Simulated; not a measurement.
# PtNb, PBE with spin-orbit coupling: a self-consistent calculation at fixed positions

Program: an electronic-structure code (development build), plane waves with its own PAW datasets. The cell is a known structure type with other elements put in, at an estimated volume. It was generated, and needn't be a real material.

## Input

Lengths are in Å, energies in eV and positions fractional. Keys for the starting density, mixing and convergence are left out.

```yaml
crystal:
  lattice:
    - [3.22556, 0.0, 0.0]
    - [0.0, 3.22556, 0.0]
    - [0.0, 0.0, 3.22556]
  atoms:
    - { symbol: Pt, position: [0.0, 0.0, 0.0] }
    - { symbol: Nb, position: [0.5, 0.5, 0.5] }
kpoints:
  mp_grid: { grid: [6, 6, 6], shift: [0.5, 0.5, 0.5] }
magnetization:
  noncollinear: true
  spin_orbit: true
scf:
  occupations: { method: fermi_dirac }
hamiltonian:
  pseudopotentials: { kind: paw_fr }
  xc: pbe
basis:
  ecutwfc: 420
```

## Result

- Free energy: -17111.5207 eV per cell, -8555.7604 eV per atom (its zero depends on the PAW datasets)
- Energy extrapolated to zero smearing: -17111.4688 eV per cell
- Valence electrons: 31
- k-points at the start of the run: 10
- Spin: spinor wavefunctions, with every site's spin moment under 0.01 μB

Electrons near each atom are the smooth valence density's integral over a sphere (radii in Å: Pt 1.40, Nb 1.40). The spheres may overlap, only waves up to 11 Å⁻¹ are summed, and the values aren't ionic charges.

| Atom | Electrons |
|---|---|
| Pt 1 | 17.16 |
| Nb 2 | 11.35 |

Long-wave Fourier components of the smooth valence density, as the integral over the cell of the density times exp(-iG·r), in electrons:

| h k l | d, Å | Re | Im |
|---|---|---|---|
| 0 0 1 | 3.226 | 4.27 | 0.00 |
| 0 1 0 | 3.226 | 4.27 | 0.00 |
| 1 0 0 | 3.226 | 4.27 | 0.00 |
| 0 1 1 | 2.281 | 12.5 | 0.00 |
| 0 1 -1 | 2.281 | 12.5 | 0.00 |
| 1 0 1 | 2.281 | 12.5 | 0.00 |
| 1 0 -1 | 2.281 | 12.5 | 0.00 |
| 1 1 0 | 2.281 | 12.5 | 0.00 |
| 1 -1 0 | 2.281 | 12.5 | 0.00 |
| 1 1 1 | 1.862 | 2.28 | 0.00 |
| 1 1 -1 | 1.862 | 2.28 | 0.00 |
| 1 -1 1 | 1.862 | 2.28 | 0.00 |
| 1 -1 -1 | 1.862 | 2.28 | 0.00 |
| 0 0 2 | 1.613 | 6.30 | 0.00 |

This state isn't known to be the ground state.
